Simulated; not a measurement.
# Y2O2Cl2, B3LYP: a self-consistent calculation at fixed positions

Program: an electronic-structure code (development build), plane waves with its own PAW datasets. The cell is strained, with displaced atoms. It was generated, and needn't be a real material. It carries a charge of +2 e.

## Input

Lengths are in Å, energies in eV and positions fractional. Keys for the starting density, mixing and convergence are left out.

```yaml
crystal:
  lattice:
    - [3.974406, 0.019645, 0.024343]
    - [0.019645, 3.978881, -0.07475]
    - [0.041145, -0.126346, 6.441298]
  atoms:
    - { symbol: "Y", position: [0.032608, 0.477285, 0.179117] }
    - { symbol: "Y", position: [0.530123, 0.04493, 0.842822] }
    - { symbol: O, position: [0.047909, 0.975354, 0.961885] }
    - { symbol: O, position: [0.535265, 0.498732, 0.012633] }
    - { symbol: Cl, position: [0.000806, 0.478191, 0.621402] }
    - { symbol: Cl, position: [0.500526, 0.025824, 0.363784] }
kpoints:
  mp_grid: { grid: [3, 3, 2], shift: [0, 0, 0] }
magnetization:
  spin_polarized: false
scf:
  occupations: { method: gaussian, width: 0.0221 }
hamiltonian:
  pseudopotentials: { kind: paw }
  xc: b3lyp
total_charge: 2
basis:
  ecutwfc: 420
```

## Result

The hybrid ran on the mesh above. Its free energy and density were then corrected to a 5×5×3 mesh, by adding the change that a BLYP run showed between the two meshes.

- Free energy: -11056.3380 eV per cell, -1842.7230 eV per atom (its zero depends on the PAW datasets)
- Valence electrons: 46
- k-points at the start of the run: 10
- Spin: not polarised

Electrons near each atom are the smooth valence density's integral over a sphere (radii in Å: Y 1.40, O 0.95, Cl 1.28). The spheres may overlap, only waves up to 11 Å⁻¹ are summed, and the values aren't ionic charges.

| Atom | Electrons |
|---|---|
| Y 1 | 8.63 |
| Y 2 | 8.93 |
| O 3 | 5.62 |
| O 4 | 5.66 |
| Cl 5 | 5.93 |
| Cl 6 | 5.99 |

Long-wave Fourier components of the smooth valence density, as the integral over the cell of the density times exp(-iG·r), in electrons:

| h k l | d, Å | Re | Im |
|---|---|---|---|
| 0 0 1 | 6.437 | 11.7 | -0.05 |
| 0 1 0 | 3.977 | -0.30 | -3.52 |
| 1 0 0 | 3.974 | -0.25 | -0.50 |
| 0 1 -1 | 3.443 | 0.36 | -5.67 |
| 1 0 1 | 3.401 | -2.81 | -2.99 |
| 1 0 -1 | 3.362 | 0.36 | 2.51 |
| 0 1 1 | 3.326 | 1.04 | 5.92 |
| 0 0 2 | 3.219 | 2.86 | 2.28 |
| 1 1 0 | 2.825 | -6.84 | 1.07 |
| 1 -1 0 | 2.797 | -7.37 | -1.75 |
| 1 1 -1 | 2.605 | 8.24 | -1.75 |
| 1 -1 1 | 2.599 | 8.35 | -1.46 |
| 1 1 1 | 2.570 | 6.68 | 1.23 |
| 0 1 -2 | 2.550 | -0.37 | -13.2 |

This state isn't known to be the ground state.
